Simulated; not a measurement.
# S8Ta2B2, a composed functional: a self-consistent calculation at fixed positions

Program: an electronic-structure code (development build), plane waves with its own PAW datasets. The cell is a known structure type with other elements put in, at an estimated volume, with no exact symmetry. It was generated, and needn't be a real material.

## Input

Lengths are in Å, energies in eV and positions fractional. Keys for the starting density, mixing and convergence are left out.

```yaml
crystal:
  lattice:
    - [-3.87289915, 3.87846363, 3.36831641]
    - [3.94378185, -3.91463024, 3.48955279]
    - [3.91789019, 3.95962127, -3.40927501]
  atoms:
    - { symbol: S, position: [0.491117, 0.323983, 0.175069] }
    - { symbol: S, position: [0.074695, 0.399966, 0.326731] }
    - { symbol: S, position: [0.139802, 0.309554, 0.8189] }
    - { symbol: S, position: [0.077936, 0.740354, 0.672279] }
    - { symbol: S, position: [0.251618, 0.925838, 0.329619] }
    - { symbol: S, position: [0.676303, 0.510928, 0.834121] }
    - { symbol: S, position: [0.604232, 0.924737, 0.669151] }
    - { symbol: S, position: [0.676877, 0.844438, 0.16531] }
    - { symbol: Ta, position: [0.006675, 0.002324, 0.000703] }
    - { symbol: Ta, position: [0.742782, 0.244791, 0.503025] }
    - { symbol: B, position: [0.496379, 0.49798, 0.995932] }
    - { symbol: B, position: [0.252271, 0.753941, 0.502828] }
kpoints:
  mp_grid: { grid: [4, 4, 3], shift: [0.0, 0.0, 0.5] }
magnetization:
  spin_polarized: false
scf:
  occupations: { method: fermi_dirac }
  lower_state_search: "off"
hamiltonian:
  pseudopotentials: { kind: paw }
  xc: { exchange: { rpbe: 0.8, rpw86: 0.2 }, correlation: lyp }
basis:
  ecutwfc: 420
```

## Result

- Free energy: -27478.3329 eV per cell, -2289.8611 eV per atom (its zero depends on the PAW datasets)
- Energy extrapolated to zero smearing: -27478.3275 eV per cell
- Valence electrons: 80
- k-points at the start of the run: 26
- Spin: not polarised

Electrons near each atom are the smooth valence density's integral over a sphere (radii in Å: S 1.32, Ta 1.40, B 1.15). The spheres may overlap, only waves up to 11 Å⁻¹ are summed, and the values aren't ionic charges.

| Atom | Electrons |
|---|---|
| S 1 | 5.61 |
| S 2 | 5.56 |
| S 3 | 5.61 |
| S 4 | 5.65 |
| S 5 | 5.64 |
| S 6 | 5.67 |
| S 7 | 5.63 |
| S 8 | 5.61 |
| Ta 9 | 10.99 |
| Ta 10 | 10.94 |
| B 11 | 3.76 |
| B 12 | 3.76 |

Long-wave Fourier components of the smooth valence density, as its integral over the cell times exp(-iG·r), in electrons:

| h k l | d, Å | Re | Im |
|---|---|---|---|
| 0 0 1 | 5.582 | -0.06 | 0.30 |
| 1 -1 0 | 5.518 | 0.55 | -0.08 |
| 0 1 0 | 5.221 | 6.53 | -6.09 |
| 0 1 -1 | 5.188 | 5.63 | 5.96 |
| 1 0 0 | 5.133 | 5.88 | 5.59 |
| 1 0 -1 | 5.115 | 6.75 | -6.14 |
| 1 -1 -1 | 3.930 | 27.2 | 0.03 |
| 1 -1 1 | 3.919 | 26.4 | -0.53 |
| 1 1 -1 | 3.428 | -0.35 | -1.40 |
| 0 1 1 | 3.156 | 0.24 | 0.62 |
| 1 -2 0 | 3.145 | 0.15 | -0.14 |
| 1 -2 1 | 3.135 | 0.25 | 0.32 |
| 0 1 -2 | 3.134 | 0.99 | 0.03 |
| 1 0 1 | 3.133 | 0.41 | -0.20 |

This state isn't known to be the ground state.
